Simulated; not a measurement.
# Li2Ga4Pd2Lu2H4, a composed functional: a self-consistent calculation at fixed positions

Program: an electronic-structure code (development build), plane waves with its own PAW datasets. The cell is a stack of two films. It was generated, and needn't be a real material.

## Input

Lengths are in Å, energies in eV and positions fractional. Keys for the starting density, mixing and convergence are left out.

```yaml
crystal:
  lattice:
    - [3.958679, 0.069174, 0.082398]
    - [1.145002, 3.709206, 0.031346]
    - [0.268416, 0.031097, 12.85414]
  atoms:
    - { symbol: Li, position: [0.353021, 0.859501, 0.112843] }
    - { symbol: Li, position: [0.65362, 0.227394, 0.420063] }
    - { symbol: Ga, position: [0.656649, 0.219713, 0.187324] }
    - { symbol: Ga, position: [0.022902, 0.51251, 0.493461] }
    - { symbol: Ga, position: [0.013924, 0.5356, 0.039806] }
    - { symbol: Ga, position: [0.323321, 0.860029, 0.350601] }
    - { symbol: Pd, position: [0.990518, 0.547664, 0.283637] }
    - { symbol: Pd, position: [0.344176, 0.847896, 0.570244] }
    - { symbol: Lu, position: [0.832771, 0.358891, 0.766786] }
    - { symbol: Lu, position: [0.294841, 0.880983, 0.934176] }
    - { symbol: H, position: [0.837602, 0.84966, 0.682979] }
    - { symbol: H, position: [0.292314, 0.350406, 0.857757] }
    - { symbol: H, position: [0.331466, 0.336878, 0.688132] }
    - { symbol: H, position: [0.808477, 0.865436, 0.854508] }
kpoints:
  mp_grid: { grid: [5, 5, 2], shift: [0.0, 0.0, 0.5] }
magnetization:
  spin_polarized: false
scf:
  occupations: { method: cold, width: 0.0894 }
  lower_state_search: "off"
hamiltonian:
  pseudopotentials: { kind: paw }
  xc: { exchange: r2scan, correlation: pbe }
basis:
  ecutwfc: 500
```

## Result

- Free energy: -59087.6826 eV per cell, -4220.5488 eV per atom (its zero depends on the PAW datasets)
- Energy extrapolated to zero smearing: -59087.6828 eV per cell
- Valence electrons: 148
- k-points at the start of the run: 25
- Spin: not polarised

Electrons near each atom are the smooth valence density's integral over a sphere (radii in Å: Li 1.40, Ga 1.40, Pd 1.40, Lu 1.40, H 0.66). The spheres may overlap, only waves up to 11 Å⁻¹ are summed, and the values aren't ionic charges.

| Atom | Electrons |
|---|---|
| Li 1 | 3.36 |
| Li 2 | 3.12 |
| Ga 3 | 12.00 |
| Ga 4 | 12.15 |
| Ga 5 | 12.31 |
| Ga 6 | 12.29 |
| Pd 7 | 17.55 |
| Pd 8 | 17.23 |
| Lu 9 | 22.84 |
| Lu 10 | 23.15 |
| H 11 | 0.63 |
| H 12 | 0.70 |
| H 13 | 0.63 |
| H 14 | 0.69 |

Long-wave Fourier components of the smooth valence density, as its integral over the cell times exp(-iG·r), in electrons:

| h k l | d, Å | Re | Im |
|---|---|---|---|
| 0 0 1 | 12.846 | 2.42 | -1.20 |
| 0 0 2 | 6.423 | -0.86 | 13.6 |
| 0 0 3 | 4.282 | 1.65 | 13.4 |
| 1 0 0 | 3.760 | 17.9 | -15.3 |
| 0 1 0 | 3.689 | -13.0 | 13.5 |
| 1 0 1 | 3.647 | -3.03 | -0.56 |
| 1 0 -1 | 3.572 | 4.11 | 2.60 |
| 0 1 1 | 3.549 | 11.8 | 0.08 |
| 0 1 -1 | 3.542 | -1.12 | -8.58 |
| 1 0 2 | 3.301 | 5.76 | -34.0 |
| 0 0 4 | 3.211 | 23.3 | -11.3 |
| 0 1 2 | 3.204 | 5.69 | 35.0 |
| 0 1 -2 | 3.193 | 23.9 | 26.8 |
| 1 0 -2 | 3.192 | -17.5 | -43.0 |

This state isn't known to be the ground state.
